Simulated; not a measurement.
# NbH4, PBE: a self-consistent calculation at fixed positions

Program: an electronic-structure code (development build), plane waves with its own PAW datasets. The cell is a crystal's, with a point defect. It was generated, and needn't be a real material.

## Input

Lengths are in Å, energies in eV and positions fractional. Keys for the starting density, mixing and convergence are left out.

```yaml
crystal:
  lattice:
    - [-2.181815, 4.526683, 2.280218]
    - [2.242522, 0.043728, 2.253468]
    - [2.278761, 2.30807, 0.00749]
  atoms:
    - { symbol: Nb, position: [0.029903, 0.006331, 0.898785] }
    - { symbol: H, position: [0.098724, 0.358129, 0.347213] }
    - { symbol: H, position: [0.605285, 0.913574, 0.271825] }
    - { symbol: H, position: [0.396615, 0.079921, 0.78889] }
    - { symbol: H, position: [0.890878, 0.687133, 0.716034] }
kpoints:
  mp_grid: { grid: [4, 7, 7], shift: [0.0, 0.0, 0.5] }
magnetization:
  spin_polarized: false
scf:
  occupations: { method: fermi_dirac }
  lower_state_search: "off"
hamiltonian:
  pseudopotentials: { kind: paw }
  xc: pbe
basis:
  ecutwfc: 420
```

## Result

- Free energy: -4612.1101 eV per cell, -922.4220 eV per atom (its zero depends on the PAW datasets)
- Energy extrapolated to zero smearing: -4612.0803 eV per cell
- Valence electrons: 17
- k-points at the start of the run: 99
- Spin: not polarised

Electrons near each atom are the smooth valence density's integral over a sphere (radii in Å: Nb 1.40, H 0.66). The spheres may overlap, only waves up to 11 Å⁻¹ are summed, and the values aren't ionic charges.

| Atom | Electrons |
|---|---|
| Nb 1 | 11.58 |
| H 2 | 0.90 |
| H 3 | 0.50 |
| H 4 | 0.57 |
| H 5 | 0.73 |

Long-wave Fourier components of the smooth valence density, as its integral over the cell times exp(-iG·r), in electrons:

| h k l | d, Å | Re | Im |
|---|---|---|---|
| 1 0 0 | 5.185 | 9.89 | -1.84 |
| 1 0 1 | 2.753 | 4.99 | 2.66 |
| 0 1 1 | 2.734 | 4.93 | 3.60 |
| 0 1 0 | 2.706 | 6.30 | -0.15 |
| 1 1 1 | 2.639 | 5.44 | 2.19 |
| 0 0 1 | 2.628 | 4.17 | 3.44 |
| 2 0 0 | 2.593 | 5.88 | -2.05 |
| 1 -1 0 | 2.572 | 5.29 | -0.81 |
| 2 0 1 | 2.274 | 2.50 | 1.64 |
| 1 1 0 | 2.256 | 2.57 | -0.94 |
| 1 -1 -1 | 2.245 | 1.38 | -3.86 |
| 2 1 1 | 2.096 | 3.90 | 0.84 |
| 1 0 -1 | 2.076 | 2.32 | -2.92 |
| 2 -1 0 | 2.041 | 4.06 | -1.10 |

This state isn't known to be the ground state.
